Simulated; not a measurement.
# C2, a composed functional: a self-consistent calculation at fixed positions

Program: an electronic-structure code (development build), plane waves with its own PAW datasets. The system is an isolated atom, molecule or cluster in a periodic box.

## Input

Lengths are in Å, energies in eV and positions fractional. Keys for the starting density, mixing and convergence are left out.

```yaml
crystal:
  lattice:
    - [10.656906, 0.0, 0.0]
    - [0.0, 10.656906, 0.0]
    - [0.0, 0.0, 10.656906]
  atoms:
    - { symbol: C, position: [0.5, 0.5, 0.429647818], spin: 1.0 }
    - { symbol: C, position: [0.5, 0.5, 0.570352182], spin: 1.0 }
kpoints:
  mp_grid: { grid: [1, 1, 1], shift: [0.0, 0.0, 0.0] }
magnetization:
  spin_polarized: true
scf:
  occupations: { method: fermi_dirac, width: 0.0272 }
hamiltonian:
  pseudopotentials: { kind: paw }
  xc: { exchange: r2scan, correlation: pbe }
basis:
  ecutwfc: 500
```

## Result

- Free energy: -493.5499 eV per cell, -246.7749 eV per atom (its zero depends on the PAW datasets)
- Energy extrapolated to zero smearing: -493.5499 eV per cell
- Valence electrons: 8
- k-points at the start of the run: 1 (the crystal's symmetry wasn't imposed)
- Spin: collinear
- Total spin moment of the cell: about 2.0 μB

Electrons near each atom are the smooth valence density's integral over a sphere (radii in Å: C 1.06). The spheres may overlap, only waves up to 11 Å⁻¹ are summed, and the values aren't ionic charges. The spin moments are the program's own, from other spheres that don't overlap.

| Atom | Electrons | Spin moment, μB |
|---|---|---|
| C 1 | 3.36 | 0.41 |
| C 2 | 3.36 | 0.41 |

Long-wave Fourier components of the smooth valence density, as its integral over the cell times exp(-iG·r), in electrons:

| h k l | d, Å | Re | Im |
|---|---|---|---|
| 0 0 1 | 10.657 | -6.87 | 0.00 |
| 0 1 0 | 10.657 | -7.62 | 0.00 |
| 1 0 0 | 10.657 | -7.55 | 0.00 |
| 0 1 1 | 7.536 | 6.55 | 0.00 |
| 0 1 -1 | 7.536 | 6.55 | 0.00 |
| 1 0 1 | 7.536 | 6.48 | 0.00 |
| 1 0 -1 | 7.536 | 6.48 | 0.00 |
| 1 1 0 | 7.536 | 7.20 | 0.00 |
| 1 -1 0 | 7.536 | 7.20 | 0.00 |
| 1 1 1 | 6.153 | -6.19 | 0.00 |
| 1 1 -1 | 6.153 | -6.19 | 0.00 |
| 1 -1 1 | 6.153 | -6.19 | 0.00 |
| 1 -1 -1 | 6.153 | -6.19 | 0.00 |
| 0 0 2 | 5.329 | 4.15 | 0.00 |

This state isn't known to be the ground state.
